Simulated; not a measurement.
# K2NaF6Cl, a composed functional: a self-consistent calculation at fixed positions

Program: an electronic-structure code (development build), plane waves with its own PAW datasets. The cell is a known structure type with other elements put in, then strained and with its atoms displaced. It was generated, and needn't be a real material.

## Input

Lengths are in Å, energies in eV and positions fractional. Keys for the starting density, mixing and convergence are left out.

```yaml
crystal:
  lattice:
    - [-0.074193, 4.264178, 4.306805]
    - [4.136958, -0.040847, 4.273459]
    - [4.086946, 4.18082, 0.009165]
  atoms:
    - { symbol: K, position: [0.267373, 0.226579, 0.222938] }
    - { symbol: K, position: [0.71846, 0.830764, 0.723296] }
    - { symbol: Na, position: [0.491419, 0.504429, 0.475964] }
    - { symbol: F, position: [0.744711, 0.166981, 0.249358] }
    - { symbol: F, position: [0.248749, 0.753436, 0.255866] }
    - { symbol: F, position: [0.212881, 0.765192, 0.775065] }
    - { symbol: F, position: [0.773884, 0.172585, 0.816486] }
    - { symbol: F, position: [0.30458, 0.190794, 0.72556] }
    - { symbol: F, position: [0.730903, 0.73548, 0.307603] }
    - { symbol: Cl, position: [0.010549, 0.95249, 0.052312] }
kpoints:
  mp_grid: { grid: [2, 2, 2], shift: [0, 0, 0] }
magnetization:
  spin_polarized: false
scf:
  occupations: { method: fermi_dirac, width: 0.0468 }
hamiltonian:
  pseudopotentials: { kind: paw }
  xc:
    exchange: hjs_pbesol
    correlation: pbesol
    exx: { coeff: 0.209, omega: 0.258 }
basis:
  ecutwfc: 420
```

## Result

The hybrid ran on the mesh above. Its free energy and density were then corrected to a 4×4×4 mesh, by adding the change that a PBEsol run showed between the two meshes.

- Free energy: -10401.3801 eV per cell, -1040.1380 eV per atom (its zero depends on the PAW datasets)
- Valence electrons: 76
- k-points at the start of the run: 8
- Spin: not polarised

Electrons near each atom are the smooth valence density's integral over a sphere (radii in Å: K 1.40, Na 1.40, F 0.96, Cl 1.28). The spheres may overlap, only waves up to 11 Å⁻¹ are summed, and the values aren't ionic charges.

| Atom | Electrons |
|---|---|
| K 1 | 7.81 |
| K 2 | 7.90 |
| Na 3 | 8.73 |
| F 4 | 6.71 |
| F 5 | 6.69 |
| F 6 | 6.66 |
| F 7 | 6.63 |
| F 8 | 6.74 |
| F 9 | 6.74 |
| Cl 10 | 6.30 |

Long-wave Fourier components of the smooth valence density, as its integral over the cell times exp(-iG·r), in electrons:

| h k l | d, Å | Re | Im |
|---|---|---|---|
| 1 0 0 | 4.952 | -5.60 | -0.47 |
| 0 1 0 | 4.901 | 10.2 | 2.93 |
| 1 1 1 | 4.835 | 0.84 | -0.82 |
| 0 0 1 | 4.822 | -2.92 | -2.82 |
| 1 1 0 | 4.285 | 10.0 | 7.53 |
| 1 0 1 | 4.241 | 12.6 | -1.41 |
| 0 1 1 | 4.148 | 12.5 | 0.94 |
| 2 1 1 | 3.030 | 7.71 | 8.57 |
| 1 -1 0 | 3.010 | 8.38 | 1.75 |
| 0 1 -1 | 3.000 | 8.89 | -7.74 |
| 1 0 -1 | 2.989 | 9.97 | -1.60 |
| 1 2 1 | 2.972 | 10.3 | -4.75 |
| 1 1 2 | 2.922 | 8.66 | 3.06 |
| 2 1 0 | 2.592 | -2.68 | -0.69 |

This state isn't known to be the ground state.
